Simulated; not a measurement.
# SbSNi2Tb2, a composed functional: a self-consistent calculation at fixed positions

Program: an electronic-structure code (development build), plane waves with its own PAW datasets. The cell is a crystal's, with a point defect. It was generated, and needn't be a real material.

## Input

Lengths are in Å, energies in eV and positions fractional. Keys for the starting density, mixing and convergence are left out.

```yaml
crystal:
  lattice:
    - [-3.080608, 6.229701, 3.038316]
    - [3.162916, -0.02595, 3.172524]
    - [3.129424, 3.135487, 0.007543]
  atoms:
    - { symbol: Sb, position: [0.009753, 0.020534, 0.954674] }
    - { symbol: S, position: [0.470296, 0.446469, 0.021151] }
    - { symbol: Ni, position: [0.131419, 0.35713, 0.226627] }
    - { symbol: Ni, position: [0.59983, 0.806336, 0.255802] }
    - { symbol: Tb, position: [0.232035, 0.798403, 0.510006] }
    - { symbol: Tb, position: [0.760274, 0.283132, 0.481694] }
kpoints:
  mp_grid: { grid: [3, 5, 5], shift: [0.0, 0.0, 0.5] }
magnetization:
  spin_polarized: false
scf:
  occupations: { method: fermi_dirac }
  lower_state_search: "off"
hamiltonian:
  pseudopotentials: { kind: paw }
  xc: { exchange: { rpbe: 0.2, b88: 0.8 }, correlation: vwn5 }
basis:
  ecutwfc: 420
```

## Result

- Free energy: -39325.6311 eV per cell, -6554.2719 eV per atom (its zero depends on the PAW datasets)
- Energy extrapolated to zero smearing: -39325.3279 eV per cell
- Valence electrons: 95
- k-points at the start of the run: 38
- Spin: not polarised

Electrons near each atom are the smooth valence density's integral over a sphere (radii in Å: Sb 1.40, S 1.32, Ni 1.38, Tb 1.40). The spheres may overlap, only waves up to 11 Å⁻¹ are summed, and the values aren't ionic charges.

| Atom | Electrons |
|---|---|
| Sb 1 | 13.44 |
| S 2 | 5.34 |
| Ni 3 | 17.99 |
| Ni 4 | 17.57 |
| Tb 5 | 17.20 |
| Tb 6 | 17.04 |

Long-wave Fourier components of the smooth valence density, as its integral over the cell times exp(-iG·r), in electrons:

| h k l | d, Å | Re | Im |
|---|---|---|---|
| 1 0 0 | 7.121 | 9.15 | -4.26 |
| 0 1 0 | 3.823 | 4.21 | -0.57 |
| 0 1 1 | 3.792 | 4.19 | 3.60 |
| 1 0 1 | 3.790 | 6.55 | 2.32 |
| 1 -1 0 | 3.664 | -5.25 | 21.9 |
| 1 1 1 | 3.624 | -23.6 | 34.9 |
| 0 0 1 | 3.612 | -11.5 | -27.8 |
| 2 0 0 | 3.561 | -9.16 | -30.0 |
| 1 1 0 | 3.134 | 9.54 | -14.7 |
| 2 0 1 | 3.131 | 8.56 | -0.82 |
| 1 -1 -1 | 3.125 | 7.72 | 11.3 |
| 2 -1 0 | 2.887 | 1.82 | -2.33 |
| 2 1 1 | 2.861 | 12.2 | -3.20 |
| 1 0 -1 | 2.850 | 5.28 | -7.18 |

This state isn't known to be the ground state.
